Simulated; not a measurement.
# AuS2Cs2Br4, PBE: a self-consistent calculation at fixed positions

Program: an electronic-structure code (development build), plane waves with its own PAW datasets. The cell is a known structure type with other elements put in, at an estimated volume. It was generated, and needn't be a real material.

## Input

Lengths are in Å, energies in eV and positions fractional. Keys for the starting density, mixing and convergence are left out.

```yaml
crystal:
  lattice:
    - [-4.0324, 4.0324, 4.315347]
    - [4.0324, -4.0324, 4.315347]
    - [4.0324, 4.0324, -4.315347]
  atoms:
    - { symbol: Au, position: [0.0, 0.0, 0.0] }
    - { symbol: S, position: [0.34815, 0.34815, 0.0] }
    - { symbol: S, position: [0.65185, 0.65185, 0.0] }
    - { symbol: Cs, position: [0.75, 0.25, 0.5] }
    - { symbol: Cs, position: [0.25, 0.75, 0.5] }
    - { symbol: Br, position: [0.20356, 0.20356, 0.40712] }
    - { symbol: Br, position: [0.20356, 0.79644, 0.0] }
    - { symbol: Br, position: [0.79644, 0.79644, 0.59288] }
    - { symbol: Br, position: [0.79644, 0.20356, 0.0] }
kpoints:
  mp_grid: { grid: [3, 3, 3], shift: [0.5, 0.5, 0.5] }
magnetization:
  spin_polarized: false
scf:
  occupations: { method: methfessel_paxton, width: 0.1031 }
  lower_state_search: "off"
hamiltonian:
  pseudopotentials: { kind: paw }
  xc: pbe
basis:
  ecutwfc: 420
```

## Result

- Free energy: -37431.4502 eV per cell, -4159.0500 eV per atom (its zero depends on the PAW datasets)
- Energy extrapolated to zero smearing: -37431.4465 eV per cell
- Valence electrons: 77
- k-points at the start of the run: 6
- Spin: not polarised

Electrons near each atom are the smooth valence density's integral over a sphere (radii in Å: Au 1.40, S 1.32, Cs 1.40, Br 1.40). The spheres may overlap, only waves up to 11 Å⁻¹ are summed, and the values aren't ionic charges.

| Atom | Electrons |
|---|---|
| Au 1 | 18.28 |
| S 2 | 4.93 |
| S 3 | 4.93 |
| Cs 4 | 6.70 |
| Cs 5 | 6.70 |
| Br 6 | 6.21 |
| Br 7 | 6.21 |
| Br 8 | 6.21 |
| Br 9 | 6.21 |

Long-wave Fourier components of the smooth valence density, as its integral over the cell times exp(-iG·r), in electrons:

| h k l | d, Å | Re | Im |
|---|---|---|---|
| 0 1 0 | 5.893 | 17.2 | 0.00 |
| 0 1 -1 | 5.893 | 17.2 | 0.00 |
| 1 0 0 | 5.893 | 17.2 | 0.00 |
| 1 0 -1 | 5.893 | 17.2 | 0.00 |
| 0 0 1 | 5.703 | 15.0 | 0.00 |
| 1 -1 0 | 5.703 | 15.0 | 0.00 |
| 1 1 -1 | 4.315 | 19.9 | 0.00 |
| 1 -1 1 | 4.032 | 16.7 | 0.00 |
| 1 -1 -1 | 4.032 | 16.7 | 0.00 |
| 0 2 -1 | 3.441 | 19.5 | 0.00 |
| 1 1 0 | 3.441 | 19.5 | 0.00 |
| 1 1 -2 | 3.441 | 19.5 | 0.00 |
| 2 0 -1 | 3.441 | 19.5 | 0.00 |
| 0 1 1 | 3.328 | 5.81 | 0.00 |

This state isn't known to be the ground state.
